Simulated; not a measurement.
# Sn2InNa6, HSE06: a self-consistent calculation at fixed positions

Program: an electronic-structure code (development build), plane waves with its own PAW datasets. The cell is a known structure type with other elements put in, at an estimated volume. It was generated, and needn't be a real material.

## Input

Lengths are in Å, energies in eV and positions fractional. Keys for the starting density, mixing and convergence are left out.

```yaml
crystal:
  lattice:
    - [0.0, 5.560161, 0.0]
    - [5.118461, -2.78008, 0.0]
    - [1.328565, 0.0, -9.37013]
  atoms:
    - { symbol: Sn, position: [0.14474, 0.28948, 0.75097] }
    - { symbol: Sn, position: [0.85526, 0.71052, 0.24903] }
    - { symbol: In, position: [0.0, 0.0, 0.0] }
    - { symbol: Na, position: [0.4703, 0.9406, 0.7247] }
    - { symbol: Na, position: [0.5297, 0.0594, 0.2753] }
    - { symbol: Na, position: [0.2926, 0.5852, 0.0705] }
    - { symbol: Na, position: [0.7074, 0.4148, 0.9295] }
    - { symbol: Na, position: [0.1736, 0.3472, 0.4092] }
    - { symbol: Na, position: [0.8264, 0.6528, 0.5908] }
kpoints:
  mp_grid: { grid: [2, 2, 1], shift: [0, 0, 0] }
magnetization:
  spin_polarized: false
scf:
  occupations: { method: fermi_dirac }
hamiltonian:
  pseudopotentials: { kind: paw }
  xc: hse06
basis:
  ecutwfc: 420
```

## Result

The hybrid ran on the mesh above. Its free energy and density were then corrected to a 4×4×2 mesh, by adding the change that a PBE run showed between the two meshes.

- Free energy: -26578.9933 eV per cell, -2953.2215 eV per atom (its zero depends on the PAW datasets)
- Valence electrons: 95
- k-points at the start of the run: 3
- Spin: not polarised

Electrons near each atom are the smooth valence density's integral over a sphere (radii in Å: Sn 1.40, In 1.40, Na 1.40). The spheres may overlap, only waves up to 11 Å⁻¹ are summed, and the values aren't ionic charges.

| Atom | Electrons |
|---|---|
| Sn 1 | 12.29 |
| Sn 2 | 12.29 |
| In 3 | 11.59 |
| Na 4 | 8.24 |
| Na 5 | 8.24 |
| Na 6 | 8.27 |
| Na 7 | 8.27 |
| Na 8 | 8.21 |
| Na 9 | 8.21 |

Long-wave Fourier components of the smooth valence density, as its integral over the cell times exp(-iG·r), in electrons:

| h k l | d, Å | Re | Im |
|---|---|---|---|
| 0 0 1 | 9.370 | 10.7 | 0.00 |
| 0 1 0 | 5.068 | -3.02 | 0.00 |
| 1 -1 0 | 4.875 | 11.9 | 0.00 |
| 1 0 0 | 4.875 | 11.9 | 0.00 |
| 0 1 1 | 4.745 | 15.9 | 0.00 |
| 0 0 2 | 4.685 | -10.5 | 0.00 |
| 1 -1 -1 | 4.449 | 9.02 | 0.00 |
| 1 0 1 | 4.449 | 9.02 | 0.00 |
| 0 1 -1 | 4.217 | -8.65 | 0.00 |
| 1 0 -1 | 4.210 | -3.26 | 0.00 |
| 1 -1 1 | 4.210 | -3.26 | 0.00 |
| 0 1 2 | 3.709 | 7.83 | 0.00 |
| 1 0 2 | 3.498 | 10.9 | 0.00 |
| 1 -1 -2 | 3.498 | 10.9 | 0.00 |

This state isn't known to be the ground state.
